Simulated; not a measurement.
# O6Ba2MoCo, a composed functional: a self-consistent calculation at fixed positions

Program: an electronic-structure code (development build), plane waves with its own PAW datasets. The cell is strained, with displaced atoms. It was generated, and needn't be a real material.

## Input

Lengths are in Å, energies in eV and positions fractional. Keys for the starting density, mixing and convergence are left out.

```yaml
crystal:
  lattice:
    - [0.06634, 4.070126, 4.014688]
    - [4.109565, 0.007558, 4.07347]
    - [4.062022, 4.081365, 0.055101]
  atoms:
    - { symbol: O, position: [0.7409, 0.23581, 0.288254] }
    - { symbol: O, position: [0.239922, 0.775715, 0.246866] }
    - { symbol: O, position: [0.251127, 0.748318, 0.728698] }
    - { symbol: O, position: [0.712615, 0.261614, 0.765306] }
    - { symbol: O, position: [0.240782, 0.284929, 0.712373] }
    - { symbol: O, position: [0.747051, 0.721733, 0.29012] }
    - { symbol: Ba, position: [0.262958, 0.25899, 0.243632] }
    - { symbol: Ba, position: [0.750471, 0.736358, 0.751741] }
    - { symbol: Mo, position: [0.540104, 0.473559, 0.497852] }
    - { symbol: Co, position: [0.003468, 0.993349, 0.999705] }
kpoints:
  mp_grid: { grid: [4, 4, 4], shift: [0.5, 0.0, 0.0] }
magnetization:
  spin_polarized: false
scf:
  occupations: { method: fermi_dirac }
  lower_state_search: "off"
hamiltonian:
  pseudopotentials: { kind: paw }
  xc: { exchange: slater, correlation: lyp }
basis:
  ecutwfc: 420
```

## Result

- Free energy: -24545.1489 eV per cell, -2454.5149 eV per atom (its zero depends on the PAW datasets)
- Energy extrapolated to zero smearing: -24545.0537 eV per cell
- Valence electrons: 87
- k-points at the start of the run: 32
- Spin: not polarised

Electrons near each atom are the smooth valence density's integral over a sphere (radii in Å: O 0.95, Ba 1.40, Mo 1.40, Co 1.39). The spheres may overlap, only waves up to 11 Å⁻¹ are summed, and the values aren't ionic charges.

| Atom | Electrons |
|---|---|
| O 1 | 5.69 |
| O 2 | 5.56 |
| O 3 | 5.58 |
| O 4 | 5.71 |
| O 5 | 5.61 |
| O 6 | 5.68 |
| Ba 7 | 7.39 |
| Ba 8 | 7.39 |
| Mo 9 | 13.85 |
| Co 10 | 16.63 |

Long-wave Fourier components of the smooth valence density, as its integral over the cell times exp(-iG·r), in electrons:

| h k l | d, Å | Re | Im |
|---|---|---|---|
| 1 1 1 | 4.723 | 4.01 | 0.98 |
| 0 1 0 | 4.711 | 2.30 | -0.99 |
| 0 0 1 | 4.637 | 0.63 | 0.03 |
| 1 0 0 | 4.620 | 3.13 | 1.91 |
| 1 0 1 | 4.072 | 22.6 | -3.39 |
| 0 1 1 | 4.051 | 23.1 | 0.15 |
| 1 1 0 | 4.015 | 23.3 | 0.66 |
| 1 2 1 | 2.893 | 17.0 | -0.12 |
| 1 1 2 | 2.879 | 17.0 | 0.53 |
| 1 -1 0 | 2.865 | 16.3 | -5.65 |
| 0 1 -1 | 2.861 | 17.4 | 3.26 |
| 2 1 1 | 2.858 | 16.6 | -3.87 |
| 1 0 -1 | 2.812 | 16.5 | -1.95 |
| 1 2 2 | 2.464 | 7.06 | 0.16 |

This state isn't known to be the ground state.
